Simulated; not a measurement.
# O4Na2Mn2, r2SCAN: a self-consistent calculation at fixed positions

Program: an electronic-structure code (development build), plane waves with its own PAW datasets. The cell is a slab in vacuum. It was generated, and needn't be a real material.

## Input

Lengths are in Å, energies in eV and positions fractional. Keys for the starting density, mixing and convergence are left out.

```yaml
crystal:
  lattice:
    - [7.88667, 0.0, 0.0]
    - [0.035327, -2.832756, 0.0]
    - [0.0, 0.0, 19.96140677]
  atoms:
    - { symbol: O, position: [0.737877, 0.856753, 0.4701951] }
    - { symbol: O, position: [0.076848, 0.26992, 0.42582169] }
    - { symbol: Na, position: [0.898294, 0.280995, 0.52385695] }
    - { symbol: Na, position: [0.556714, 0.886455, 0.56079053] }
    - { symbol: Mn, position: [0.581694, 0.278438, 0.42941639], spin: 4.5 }
    - { symbol: Mn, position: [0.228892, 0.797514, 0.47410062], spin: 4.5 }
    - { symbol: O, position: [0.069126, 0.853597, 0.57417831] }
    - { symbol: O, position: [0.407217, 0.270703, 0.51512913] }
kpoints:
  mp_grid: { grid: [3, 6, 1], shift: [0.5, 0.5, 0.0] }
magnetization:
  spin_polarized: true
scf:
  occupations: { method: fermi_dirac, width: 0.05 }
hamiltonian:
  pseudopotentials: { kind: paw }
  xc: r2scan
efield:
  axis: 3
  dipole_correction: true
basis:
  ecutwfc: 500
```

## Result

- Free energy: -13055.7968 eV per cell, -1631.9746 eV per atom (its zero depends on the PAW datasets)
- Energy extrapolated to zero smearing: -13055.7955 eV per cell
- Valence electrons: 72
- k-points at the start of the run: 9
- Spin: collinear
- Total spin moment of the cell: about 0.0 μB

Electrons near each atom are the smooth valence density's integral over a sphere (radii in Å: O 0.95, Na 1.40, Mn 1.40). The spheres may overlap, only waves up to 11 Å⁻¹ are summed, and the values aren't ionic charges. The spin moments are the program's own, from other spheres that don't overlap.

| Atom | Electrons | Spin moment, μB |
|---|---|---|
| O 1 | 5.67 | 0.11 |
| O 2 | 5.47 | 0.18 |
| Na 3 | 8.75 | -0.01 |
| Na 4 | 8.90 | 0.00 |
| Mn 5 | 14.21 | 3.60 |
| Mn 6 | 14.15 | -3.46 |
| O 7 | 5.36 | -0.95 |
| O 8 | 5.69 | 0.04 |

Long-wave Fourier components of the smooth valence density, as the integral over the cell of the density times exp(-iG·r), in electrons:

| h k l | d, Å | Re | Im |
|---|---|---|---|
| 0 0 1 | 19.961 | -67.6 | -4.71 |
| 0 0 2 | 9.981 | 55.5 | 8.29 |
| 1 0 0 | 7.886 | -5.91 | -1.78 |
| 1 0 1 | 7.334 | 5.66 | 4.59 |
| 1 0 -1 | 7.334 | 5.20 | -0.68 |
| 0 0 3 | 6.654 | -38.6 | -10.0 |
| 1 0 2 | 6.188 | -4.16 | -6.93 |
| 1 0 -2 | 6.188 | -3.96 | 2.04 |
| 1 0 3 | 5.085 | 1.35 | 8.28 |
| 1 0 -3 | 5.085 | 2.58 | -1.88 |
| 0 0 4 | 4.990 | 20.5 | 9.72 |
| 1 0 4 | 4.217 | 2.52 | -8.48 |
| 1 0 -4 | 4.217 | -1.38 | 0.28 |
| 0 0 5 | 3.992 | -4.73 | -7.83 |

This state isn't known to be the ground state.
